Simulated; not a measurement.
# Er2Al4, RPBE: a self-consistent calculation at fixed positions

Program: an electronic-structure code (development build), plane waves with its own PAW datasets. The cell is a known structure type with other elements put in, at an estimated volume. It was generated, and needn't be a real material.

## Input

Lengths are in Å, energies in eV and positions fractional. Keys for the starting density, mixing and convergence are left out.

```yaml
crystal:
  lattice:
    - [0.0, 3.800066, 3.800066]
    - [3.800066, 0.0, 3.800066]
    - [3.800066, 3.800066, 0.0]
  atoms:
    - { symbol: Er, position: [0.0, 0.0, 0.0] }
    - { symbol: Er, position: [0.25, 0.25, 0.25] }
    - { symbol: Al, position: [0.625, 0.625, 0.625] }
    - { symbol: Al, position: [0.125, 0.625, 0.625] }
    - { symbol: Al, position: [0.625, 0.625, 0.125] }
    - { symbol: Al, position: [0.625, 0.125, 0.625] }
kpoints:
  mp_grid: { grid: [4, 4, 4], shift: [0.0, 0.0, 0.0] }
magnetization:
  spin_polarized: false
scf:
  occupations: { method: gaussian, width: 0.0112 }
  lower_state_search: "off"
hamiltonian:
  pseudopotentials: { kind: paw }
  xc: rpbe
basis:
  ecutwfc: 420
```

## Result

- Free energy: -26359.0619 eV per cell, -4393.1770 eV per atom (its zero depends on the PAW datasets)
- Energy extrapolated to zero smearing: -26359.0607 eV per cell
- Valence electrons: 56
- k-points at the start of the run: 8
- Spin: not polarised

Electrons near each atom are the smooth valence density's integral over a sphere (radii in Å: Er 1.40, Al 1.40). The spheres may overlap, only waves up to 11 Å⁻¹ are summed, and the values aren't ionic charges.

| Atom | Electrons |
|---|---|
| Er 1 | 20.15 |
| Er 2 | 20.15 |
| Al 3 | 2.33 |
| Al 4 | 2.33 |
| Al 5 | 2.33 |
| Al 6 | 2.33 |

Long-wave Fourier components of the smooth valence density, as its integral over the cell times exp(-iG·r), in electrons:

| h k l | d, Å | Re | Im |
|---|---|---|---|
| 0 0 1 | 4.388 | 15.6 | -15.6 |
| 0 1 0 | 4.388 | 15.6 | -15.6 |
| 1 0 0 | 4.388 | 15.6 | -15.6 |
| 1 1 1 | 4.388 | 15.6 | 15.6 |
| 1 2 1 | 2.687 | 26.9 | 0.00 |
| 2 1 1 | 2.687 | 26.9 | 0.00 |
| 0 1 -1 | 2.687 | 26.9 | 0.00 |
| 1 0 -1 | 2.687 | 26.9 | 0.00 |
| 1 1 2 | 2.687 | 26.9 | 0.00 |
| 1 -1 0 | 2.687 | 26.9 | 0.00 |
| 0 1 2 | 2.292 | 11.8 | 11.8 |
| 0 2 1 | 2.292 | 11.8 | 11.8 |
| 1 0 2 | 2.292 | 11.8 | 11.8 |
| 1 1 -1 | 2.292 | 11.8 | -11.8 |

This state isn't known to be the ground state.
